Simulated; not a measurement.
# Cu, a composed functional: a self-consistent calculation at fixed positions

Program: an electronic-structure code (development build), plane waves with its own PAW datasets. The system is an isolated atom, molecule or cluster in a periodic box.

## Input

Lengths are in Å, energies in eV and positions fractional. Keys for the starting density, mixing and convergence are left out.

```yaml
crystal:
  lattice:
    - [8.517921, 0.0, 0.0]
    - [0.0, 9.076012, 0.0]
    - [0.0, 0.0, 10.105956]
  atoms:
    - { symbol: Cu, position: [0.382759, 0.672912, 0.657556] }
kpoints:
  mp_grid: { grid: [1, 1, 1], shift: [0.0, 0.0, 0.0] }
magnetization:
  spin_polarized: false
scf:
  occupations: { method: fermi_dirac }
  lower_state_search: "off"
hamiltonian:
  pseudopotentials: { kind: paw }
  xc: { exchange: b88, correlation: pbe }
basis:
  ecutwfc: 420
```

## Result

- Free energy: -6630.3827 eV per cell, -6630.3827 eV per atom (its zero depends on the PAW datasets)
- Energy extrapolated to zero smearing: -6630.3012 eV per cell
- Valence electrons: 19
- k-points at the start of the run: 1
- Spin: not polarised

Electrons near each atom are the smooth valence density's integral over a sphere (radii in Å: Cu 1.40). The spheres may overlap, only waves up to 11 Å⁻¹ are summed, and the values aren't ionic charges.

| Atom | Electrons |
|---|---|
| Cu 1 | 17.90 |

Long-wave Fourier components of the smooth valence density, as its integral over the cell times exp(-iG·r), in electrons:

| h k l | d, Å | Re | Im |
|---|---|---|---|
| 0 0 1 | 10.106 | -10.1 | 15.4 |
| 0 1 0 | 9.076 | -8.54 | 16.2 |
| 1 0 0 | 8.518 | -13.5 | -12.3 |
| 0 1 1 | 6.753 | -8.64 | -15.6 |
| 0 1 -1 | 6.753 | 17.8 | -1.72 |
| 1 0 1 | 6.513 | 17.2 | -4.45 |
| 1 0 -1 | 6.513 | -2.76 | 17.5 |
| 1 1 0 | 6.211 | 16.6 | -6.05 |
| 1 -1 0 | 6.211 | -4.41 | 17.1 |
| 1 1 1 | 5.292 | -3.94 | 16.8 |
| 1 1 -1 | 5.292 | -13.8 | -10.3 |
| 1 -1 1 | 5.292 | -11.6 | -12.7 |
| 1 -1 -1 | 5.292 | 16.3 | -5.56 |
| 0 0 2 | 5.053 | -6.79 | -15.7 |

This state isn't known to be the ground state.
